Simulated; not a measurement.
# Lu, PBE: a self-consistent calculation at fixed positions

Program: an electronic-structure code (development build), plane waves with its own PAW datasets. The cell is a known structure type with other elements put in, at an estimated volume. It was generated, and needn't be a real material.

## Input

Lengths are in Å, energies in eV and positions fractional. Keys for the starting density, mixing and convergence are left out.

```yaml
crystal:
  lattice:
    - [-1.75441, 1.75441, 1.75441]
    - [1.75441, -1.75441, 1.75441]
    - [1.75441, 1.75441, -1.75441]
  atoms:
    - { symbol: Lu, position: [0.0, 0.0, 0.0] }
kpoints:
  mp_grid: { grid: [7, 7, 7], shift: [0.5, 0.5, 0.5] }
magnetization:
  spin_polarized: false
scf:
  occupations: { method: gaussian, width: 0.017 }
  lower_state_search: "off"
hamiltonian:
  pseudopotentials: { kind: paw }
  xc: pbe
basis:
  ecutwfc: 420
```

## Result

- Free energy: -14731.8324 eV per cell, -14731.8324 eV per atom (its zero depends on the PAW datasets)
- Energy extrapolated to zero smearing: -14731.8321 eV per cell
- Valence electrons: 25
- k-points at the start of the run: 20
- Spin: not polarised

Electrons near each atom are the smooth valence density's integral over a sphere (radii in Å: Lu 1.40). The spheres may overlap, only waves up to 11 Å⁻¹ are summed, and the values aren't ionic charges.

| Atom | Electrons |
|---|---|
| Lu 1 | 23.18 |

Long-wave Fourier components of the smooth valence density, as its integral over the cell times exp(-iG·r), in electrons:

| h k l | d, Å | Re | Im |
|---|---|---|---|
| 0 0 1 | 2.481 | 15.1 | 0.00 |
| 0 1 0 | 2.481 | 15.1 | 0.00 |
| 0 1 -1 | 2.481 | 15.1 | 0.00 |
| 1 0 0 | 2.481 | 15.1 | 0.00 |
| 1 0 -1 | 2.481 | 15.1 | 0.00 |
| 1 -1 0 | 2.481 | 15.1 | 0.00 |
| 1 1 -1 | 1.754 | 10.9 | 0.00 |
| 1 -1 1 | 1.754 | 10.9 | 0.00 |
| 1 -1 -1 | 1.754 | 10.9 | 0.00 |
| 0 1 1 | 1.433 | 7.86 | 0.00 |
| 0 1 -2 | 1.433 | 7.86 | 0.00 |
| 0 2 -1 | 1.433 | 7.86 | 0.00 |
| 1 0 1 | 1.433 | 7.86 | 0.00 |
| 1 0 -2 | 1.433 | 7.86 | 0.00 |

This state isn't known to be the ground state.
